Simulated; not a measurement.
# AgSr, PBE: a self-consistent calculation at fixed positions

Program: an electronic-structure code (development build), plane waves with its own PAW datasets. The cell is a known structure type with other elements put in, at an estimated volume. It was generated, and needn't be a real material.

## Input

Lengths are in Å, energies in eV and positions fractional. Keys for the starting density, mixing and convergence are left out.

```yaml
crystal:
  lattice:
    - [3.750943, 0.0, 0.0]
    - [0.0, 3.750943, 0.0]
    - [0.0, 0.0, 3.750943]
  atoms:
    - { symbol: Ag, position: [0.0, 0.0, 0.0] }
    - { symbol: Sr, position: [0.5, 0.5, 0.5] }
kpoints:
  mp_grid: { grid: [5, 5, 5], shift: [0.5, 0.5, 0.5] }
magnetization:
  spin_polarized: false
scf:
  occupations: { method: cold, width: 0.0228 }
  lower_state_search: "off"
hamiltonian:
  pseudopotentials: { kind: paw }
  xc: pbe
basis:
  ecutwfc: 420
```

## Result

- Free energy: -11135.2579 eV per cell, -5567.6289 eV per atom (its zero depends on the PAW datasets)
- Energy extrapolated to zero smearing: -11135.2578 eV per cell
- Valence electrons: 29
- k-points at the start of the run: 10
- Spin: not polarised

Electrons near each atom are the smooth valence density's integral over a sphere (radii in Å: Ag 1.40, Sr 1.40). The spheres may overlap, only waves up to 11 Å⁻¹ are summed, and the values aren't ionic charges.

| Atom | Electrons |
|---|---|
| Ag 1 | 18.06 |
| Sr 2 | 8.09 |

Long-wave Fourier components of the smooth valence density, as the integral over the cell of the density times exp(-iG·r), in electrons:

| h k l | d, Å | Re | Im |
|---|---|---|---|
| 0 0 1 | 3.751 | 8.72 | 0.00 |
| 0 1 0 | 3.751 | 8.72 | 0.00 |
| 1 0 0 | 3.751 | 8.72 | 0.00 |
| 0 1 1 | 2.652 | 15.3 | 0.00 |
| 0 1 -1 | 2.652 | 15.3 | 0.00 |
| 1 0 1 | 2.652 | 15.3 | 0.00 |
| 1 0 -1 | 2.652 | 15.3 | 0.00 |
| 1 1 0 | 2.652 | 15.3 | 0.00 |
| 1 -1 0 | 2.652 | 15.3 | 0.00 |
| 1 1 1 | 2.166 | 6.34 | 0.00 |
| 1 1 -1 | 2.166 | 6.34 | 0.00 |
| 1 -1 1 | 2.166 | 6.34 | 0.00 |
| 1 -1 -1 | 2.166 | 6.34 | 0.00 |
| 0 0 2 | 1.875 | 9.52 | 0.00 |

This state isn't known to be the ground state.
